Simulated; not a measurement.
# ScPd2In, a composed functional: a self-consistent calculation at fixed positions

Program: an electronic-structure code (development build), plane waves with its own PAW datasets. The cell is a known structure type with other elements put in, then strained and with its atoms displaced. It was generated, and needn't be a real material.

## Input

Lengths are in Å, energies in eV and positions fractional. Keys for the starting density, mixing and convergence are left out.

```yaml
crystal:
  lattice:
    - [0.045224, 3.10651, 3.164183]
    - [3.165063, 0.021157, 3.18825]
    - [3.13756, 3.103075, 0.048659]
  atoms:
    - { symbol: Sc, position: [0.447514, 0.436755, 0.582505] }
    - { symbol: Pd, position: [0.239142, 0.241738, 0.253957], spin: 1.0 }
    - { symbol: Pd, position: [0.731187, 0.694331, 0.792885], spin: 1.0 }
    - { symbol: In, position: [0.968348, 0.019568, 0.998769] }
kpoints:
  mp_grid: { grid: [3, 3, 3], shift: [0, 0, 0] }
magnetization:
  spin_polarized: true
scf:
  occupations: { method: fermi_dirac }
hamiltonian:
  pseudopotentials: { kind: paw }
  xc:
    exchange: pbe
    correlation: pbe
    exx: { coeff: 0.246, omega: 0.207 }
basis:
  ecutwfc: 420
```

## Result

The hybrid ran on the mesh above. Its free energy and density were then corrected to a 5×5×5 mesh, by adding the change that a PBE run showed between the two meshes.

- Free energy: -21690.6492 eV per cell, -5422.6623 eV per atom (its zero depends on the PAW datasets)
- Valence electrons: 60
- k-points at the start of the run: 14
- Spin: collinear, with every site's spin moment under 0.01 μB

Electrons near each atom are the smooth valence density's integral over a sphere (radii in Å: Sc 1.40, Pd 1.40, In 1.40). The spheres may overlap, only waves up to 11 Å⁻¹ are summed, and the values aren't ionic charges.

| Atom | Electrons |
|---|---|
| Sc 1 | 9.89 |
| Pd 2 | 17.67 |
| Pd 3 | 17.68 |
| In 4 | 11.94 |

Long-wave Fourier components of the smooth valence density, as its integral over the cell times exp(-iG·r), in electrons:

| h k l | d, Å | Re | Im |
|---|---|---|---|
| 1 1 1 | 3.652 | 3.01 | -0.58 |
| 0 1 0 | 3.619 | -1.88 | -4.68 |
| 1 0 0 | 3.583 | 1.05 | -0.68 |
| 0 0 1 | 3.578 | 5.66 | 3.18 |
| 1 1 0 | 3.151 | -10.2 | -1.98 |
| 0 1 1 | 3.128 | -9.86 | -3.02 |
| 1 0 1 | 3.094 | -9.88 | 1.69 |
| 1 2 1 | 2.246 | 25.4 | 8.26 |
| 2 1 1 | 2.216 | 25.7 | 7.91 |
| 1 1 2 | 2.206 | 26.6 | -0.89 |
| 0 1 -1 | 2.199 | 23.4 | 8.46 |
| 1 0 -1 | 2.195 | 24.5 | 8.36 |
| 1 -1 0 | 2.194 | 26.3 | -0.42 |
| 2 2 1 | 1.913 | -0.68 | -3.69 |

This state isn't known to be the ground state.
